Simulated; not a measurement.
# Ag2F8Au2, r2SCAN: a self-consistent calculation at fixed positions

Program: an electronic-structure code (development build), plane waves with its own PAW datasets. The cell is strained, with displaced atoms. It was generated, and needn't be a real material.

## Input

Lengths are in Å, energies in eV and positions fractional. Keys for the starting density, mixing and convergence are left out.

```yaml
crystal:
  lattice:
    - [-0.023452, 5.519314, -0.012087]
    - [5.690302, -0.023452, -0.16389]
    - [2.986485, 2.759219, -5.403284]
  atoms:
    - { symbol: Ag, position: [0.251078, 0.23195, 0.527806] }
    - { symbol: Ag, position: [0.760482, 0.735853, 0.504065] }
    - { symbol: F, position: [0.524571, 0.010672, 0.278446] }
    - { symbol: F, position: [0.030983, 0.215478, 0.23839] }
    - { symbol: F, position: [0.220157, 0.712537, 0.2228] }
    - { symbol: F, position: [0.679649, 0.537325, 0.248361] }
    - { symbol: F, position: [0.929029, 0.801094, 0.759932] }
    - { symbol: F, position: [0.428609, 0.950576, 0.76908] }
    - { symbol: F, position: [0.286816, 0.442602, 0.738403] }
    - { symbol: F, position: [0.784594, 0.310606, 0.759201] }
    - { symbol: Au, position: [0.491574, 0.008582, 0.989335] }
    - { symbol: Au, position: [0.020889, 0.503224, 0.968048] }
kpoints:
  mp_grid: { grid: [4, 4, 4], shift: [0.0, 0.0, 0.5] }
magnetization:
  spin_polarized: false
scf:
  occupations: { method: fermi_dirac }
  lower_state_search: "off"
hamiltonian:
  pseudopotentials: { kind: paw }
  xc: r2scan
basis:
  ecutwfc: 500
```

## Result

- Free energy: -48002.9955 eV per cell, -4000.2496 eV per atom (its zero depends on the PAW datasets)
- Energy extrapolated to zero smearing: -48002.9951 eV per cell
- Valence electrons: 132
- k-points at the start of the run: 32
- Spin: not polarised

Electrons near each atom are the smooth valence density's integral over a sphere (radii in Å: Ag 1.40, F 0.96, Au 1.40). The spheres may overlap, only waves up to 11 Å⁻¹ are summed, and the values aren't ionic charges.

| Atom | Electrons |
|---|---|
| Ag 1 | 17.84 |
| Ag 2 | 17.81 |
| F 3 | 6.68 |
| F 4 | 6.78 |
| F 5 | 6.84 |
| F 6 | 6.66 |
| F 7 | 6.78 |
| F 8 | 6.81 |
| F 9 | 6.80 |
| F 10 | 6.80 |
| Au 11 | 18.81 |
| Au 12 | 18.55 |

Long-wave Fourier components of the smooth valence density, as the integral over the cell of the density times exp(-iG·r), in electrons:

| h k l | d, Å | Re | Im |
|---|---|---|---|
| 0 0 1 | 5.309 | 0.26 | 7.46 |
| 0 1 1 | 5.135 | 3.21 | -1.69 |
| 1 0 1 | 4.906 | 2.44 | -0.05 |
| 0 1 0 | 4.895 | 0.15 | 0.39 |
| 1 0 0 | 4.888 | -0.87 | -3.52 |
| 1 -1 0 | 3.976 | -8.66 | -3.54 |
| 1 1 1 | 3.942 | -9.10 | -5.59 |
| 1 -1 -1 | 3.240 | -53.7 | 2.58 |
| 1 1 2 | 3.233 | -49.6 | -1.55 |
| 1 -1 1 | 3.128 | -47.2 | 3.81 |
| 1 1 0 | 3.102 | -49.4 | -3.35 |
| 0 1 2 | 3.085 | -1.73 | 0.71 |
| 1 0 2 | 2.986 | -5.30 | -1.27 |
| 1 0 -1 | 2.973 | -1.29 | -5.57 |

This state isn't known to be the ground state.
